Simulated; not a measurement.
# SbIn, r2SCAN: a self-consistent calculation at fixed positions

Program: an electronic-structure code (development build), plane waves with its own PAW datasets. The cell matches entry 1538815 of the Crystallography Open Database, at 1.028 times its volume per atom.

## Input

Lengths are in Å, energies in eV and positions fractional. Keys for the starting density, mixing and convergence are left out.

```yaml
crystal:
  lattice:
    - [0.0, 3.273676, 3.273676]
    - [3.273676, 0.0, 3.273676]
    - [3.273676, 3.273676, 0.0]
  atoms:
    - { symbol: Sb, position: [0.25, 0.25, 0.25] }
    - { symbol: In, position: [0.0, 0.0, 0.0] }
kpoints:
  mp_grid: { grid: [5, 5, 5], shift: [0.0, 0.0, 0.0] }
magnetization:
  spin_polarized: false
scf:
  occupations: { method: fermi_dirac, width: 0.0821 }
  lower_state_search: "off"
hamiltonian:
  pseudopotentials: { kind: paw }
  xc: r2scan
basis:
  ecutwfc: 500
```

## Result

- Free energy: -12111.3936 eV per cell, -6055.6968 eV per atom (its zero depends on the PAW datasets)
- Energy extrapolated to zero smearing: -12111.3920 eV per cell
- Valence electrons: 28
- k-points at the start of the run: 10
- Spin: not polarised

Electrons near each atom are the smooth valence density's integral over a sphere (radii in Å: Sb 1.40, In 1.40). The spheres may overlap, only waves up to 11 Å⁻¹ are summed, and the values aren't ionic charges.

| Atom | Electrons |
|---|---|
| Sb 1 | 13.18 |
| In 2 | 11.46 |

Long-wave Fourier components of the smooth valence density, as its integral over the cell times exp(-iG·r), in electrons:

| h k l | d, Å | Re | Im |
|---|---|---|---|
| 0 1 0 | 3.780 | 8.97 | -10.5 |
| 1 0 0 | 3.780 | 8.97 | -10.5 |
| 0 0 1 | 3.780 | 8.97 | -10.5 |
| 1 1 1 | 3.780 | 8.97 | 10.5 |
| 1 1 0 | 3.274 | -1.42 | 0.00 |
| 0 1 1 | 3.274 | -1.42 | 0.00 |
| 1 0 1 | 3.274 | -1.42 | 0.00 |
| 1 -1 0 | 2.315 | 12.7 | 0.00 |
| 0 1 -1 | 2.315 | 12.7 | 0.00 |
| 1 0 -1 | 2.315 | 12.7 | 0.00 |
| 1 2 1 | 2.315 | 12.7 | 0.00 |
| 2 1 1 | 2.315 | 12.7 | 0.00 |
| 1 1 2 | 2.315 | 12.7 | 0.00 |
| 1 2 0 | 1.974 | 4.62 | 5.68 |

This state isn't known to be the ground state.
